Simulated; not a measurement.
# Ni4C4O12, PBE +U: a self-consistent calculation at fixed positions

Program: an electronic-structure code (development build), plane waves with its own PAW datasets. The cell matches entry 1548823 of the Crystallography Open Database, at 0.976 times its volume per atom.

## Input

Lengths are in Å, energies in eV and positions fractional. Keys for the starting density, mixing and convergence are left out.

```yaml
crystal:
  lattice:
    - [0.0, 2.64145333, 9.74546833]
    - [-2.28757104, -1.32073659, 9.74546833]
    - [2.28757104, -1.32073659, 9.74546833]
  atoms:
    - { symbol: Ni, position: [0.0, 0.0, 0.0], spin: 2.0 }
    - { symbol: Ni, position: [0.5, 0.5, 0.5], spin: 2.0 }
    - { symbol: Ni, position: [0.25, 0.25, 0.25], spin: -2.0 }
    - { symbol: Ni, position: [0.75, 0.75, 0.75], spin: -2.0 }
    - { symbol: C, position: [0.125, 0.125, 0.125] }
    - { symbol: C, position: [0.625, 0.625, 0.625] }
    - { symbol: C, position: [0.375, 0.375, 0.375] }
    - { symbol: C, position: [0.875, 0.875, 0.875] }
    - { symbol: O, position: [0.3451, 0.9049, 0.625] }
    - { symbol: O, position: [0.8451, 0.4049, 0.125] }
    - { symbol: O, position: [0.125, 0.8451, 0.4049] }
    - { symbol: O, position: [0.625, 0.3451, 0.9049] }
    - { symbol: O, position: [0.4049, 0.125, 0.8451] }
    - { symbol: O, position: [0.9049, 0.625, 0.3451] }
    - { symbol: O, position: [0.1549, 0.5951, 0.875] }
    - { symbol: O, position: [0.6549, 0.0951, 0.375] }
    - { symbol: O, position: [0.375, 0.6549, 0.0951] }
    - { symbol: O, position: [0.875, 0.1549, 0.5951] }
    - { symbol: O, position: [0.0951, 0.375, 0.6549] }
    - { symbol: O, position: [0.5951, 0.875, 0.1549] }
kpoints:
  mp_grid: { grid: [5, 5, 5], shift: [0.5, 0.5, 0.5] }
magnetization:
  spin_polarized: true
scf:
  occupations: { method: fermi_dirac }
hamiltonian:
  pseudopotentials: { kind: paw }
  xc: pbe
  hubbard:
    projectors: all-electron-ortho-atomic
    sites: [{ species: Ni, l: d, u_eff: 3.6 }]
basis:
  ecutwfc: 420
```

## Result

- Free energy: -31161.6706 eV per cell, -1558.0835 eV per atom (its zero depends on the PAW datasets)
- Energy extrapolated to zero smearing: -31161.6706 eV per cell
- Valence electrons: 160
- k-points at the start of the run: 23
- Spin: collinear
- Total spin moment of the cell: about 0.0 μB

Electrons near each atom are the smooth valence density's integral over a sphere (radii in Å: Ni 1.38, C 1.06, O 0.95). The spheres may overlap, only waves up to 11 Å⁻¹ are summed, and the values aren't ionic charges. The spin moments are the program's own, from other spheres that don't overlap.

| Atom | Electrons | Spin moment, μB |
|---|---|---|
| Ni 1 | 17.55 | 1.66 |
| Ni 2 | 17.55 | 1.66 |
| Ni 3 | 17.55 | -1.66 |
| Ni 4 | 17.55 | -1.66 |
| C 5 | 6.02 | 0.00 |
| C 6 | 6.02 | 0.00 |
| C 7 | 6.02 | 0.00 |
| C 8 | 6.02 | 0.00 |
| O 9 | 6.01 | 0.00 |
| O 10 | 6.01 | 0.00 |
| O 11 | 6.01 | 0.00 |
| O 12 | 6.01 | 0.00 |
| O 13 | 6.01 | 0.00 |
| O 14 | 6.01 | 0.00 |
| O 15 | 6.01 | 0.00 |
| O 16 | 6.01 | 0.00 |
| O 17 | 6.01 | 0.00 |
| O 18 | 6.01 | 0.00 |
| O 19 | 6.01 | 0.00 |
| O 20 | 6.01 | 0.00 |

Long-wave Fourier components of the smooth valence density, as its integral over the cell times exp(-iG·r), in electrons:

| h k l | d, Å | Re | Im |
|---|---|---|---|
| 2 1 1 | 3.483 | 35.8 | 0.00 |
| 1 2 1 | 3.483 | 35.8 | 0.00 |
| 1 1 2 | 3.483 | 35.8 | 0.00 |
| 3 3 2 | 2.686 | 68.1 | 0.00 |
| 3 2 3 | 2.686 | 68.1 | 0.00 |
| 2 3 3 | 2.686 | 68.1 | 0.00 |
| 4 4 4 | 2.436 | -3.73 | 0.00 |
| 1 -1 0 | 2.288 | 33.2 | 0.00 |
| 1 0 -1 | 2.288 | 33.2 | 0.00 |
| 0 1 -1 | 2.288 | 33.2 | 0.00 |
| 3 1 2 | 2.071 | 29.6 | 0.00 |
| 3 2 1 | 2.071 | -29.6 | 0.00 |
| 1 3 2 | 2.071 | -29.6 | 0.00 |
| 2 3 1 | 2.071 | 29.6 | 0.00 |

This state isn't known to be the ground state.
